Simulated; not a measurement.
# Cu2O4H4Br4Be2, PBE: a self-consistent calculation at fixed positions

Program: an electronic-structure code (development build), plane waves with its own PAW datasets. The cell is a stack of two films. It was generated, and needn't be a real material.

## Input

Lengths are in Å, energies in eV and positions fractional. Keys for the starting density, mixing and convergence are left out.

```yaml
crystal:
  lattice:
    - [5.554631, 0.008874, 0.007486]
    - [0.008701, 5.433618, -0.034446]
    - [0.011364, -0.053329, 8.500627]
  atoms:
    - { symbol: Cu, position: [0.199581, 0.395237, 0.159463] }
    - { symbol: Cu, position: [0.878844, 0.892909, 0.036304] }
    - { symbol: O, position: [0.534271, 0.41181, 0.278207] }
    - { symbol: O, position: [0.718749, 0.891967, 0.254159] }
    - { symbol: O, position: [0.94296, 0.452306, 0.043113] }
    - { symbol: O, position: [0.18547, 0.939897, 0.17027] }
    - { symbol: H, position: [0.61987, 0.222022, 0.28246] }
    - { symbol: H, position: [0.62542, 0.730773, 0.256044] }
    - { symbol: H, position: [0.729852, 0.44151, 0.056055] }
    - { symbol: H, position: [0.378952, 0.968194, 0.131442] }
    - { symbol: Br, position: [0.197952, 0.254342, 0.817484] }
    - { symbol: Br, position: [0.15471, 0.85452, 0.508483] }
    - { symbol: Br, position: [0.649739, 0.24966, 0.539423] }
    - { symbol: Br, position: [0.668306, 0.843362, 0.798474] }
    - { symbol: Be, position: [0.402075, 0.037543, 0.667575] }
    - { symbol: Be, position: [0.935427, 0.062952, 0.68157] }
kpoints:
  mp_grid: { grid: [3, 4, 2], shift: [0.5, 0.5, 0.0] }
magnetization:
  spin_polarized: false
scf:
  occupations: { method: fermi_dirac }
  lower_state_search: "off"
hamiltonian:
  pseudopotentials: { kind: paw }
  xc: pbe
basis:
  ecutwfc: 420
```

## Result

- Free energy: -26898.7323 eV per cell, -1681.1708 eV per atom (its zero depends on the PAW datasets)
- Energy extrapolated to zero smearing: -26898.5738 eV per cell
- Valence electrons: 98
- k-points at the start of the run: 12
- Spin: not polarised

Electrons near each atom are the smooth valence density's integral over a sphere (radii in Å: Cu 1.40, O 0.95, H 0.66, Br 1.40, Be 1.31). The spheres may overlap, only waves up to 11 Å⁻¹ are summed, and the values aren't ionic charges.

| Atom | Electrons |
|---|---|
| Cu 1 | 18.57 |
| Cu 2 | 18.37 |
| O 3 | 5.59 |
| O 4 | 5.67 |
| O 5 | 5.65 |
| O 6 | 5.54 |
| H 7 | 0.72 |
| H 8 | 0.93 |
| H 9 | 0.63 |
| H 10 | 0.72 |
| Br 11 | 6.25 |
| Br 12 | 6.15 |
| Br 13 | 6.21 |
| Br 14 | 6.28 |
| Be 15 | 2.59 |
| Be 16 | 2.27 |

Long-wave Fourier components of the smooth valence density, as its integral over the cell times exp(-iG·r), in electrons:

| h k l | d, Å | Re | Im |
|---|---|---|---|
| 0 0 1 | 8.500 | 26.5 | -24.1 |
| 1 0 0 | 5.555 | 16.1 | -0.39 |
| 0 1 0 | 5.433 | 7.95 | -1.72 |
| 1 0 1 | 4.656 | 13.5 | -2.17 |
| 1 0 -1 | 4.644 | 28.8 | 5.61 |
| 0 1 -1 | 4.604 | 2.50 | -4.65 |
| 0 1 1 | 4.552 | -1.60 | 14.2 |
| 0 0 2 | 4.250 | -1.01 | -26.2 |
| 1 1 0 | 3.890 | -11.3 | 22.8 |
| 1 -1 0 | 3.878 | 22.7 | 9.61 |
| 1 1 -1 | 3.547 | -28.3 | 9.51 |
| 1 -1 1 | 3.543 | 23.2 | 5.40 |
| 1 1 1 | 3.528 | -5.17 | 13.6 |
| 1 -1 -1 | 3.514 | 12.6 | 21.5 |

This state isn't known to be the ground state.
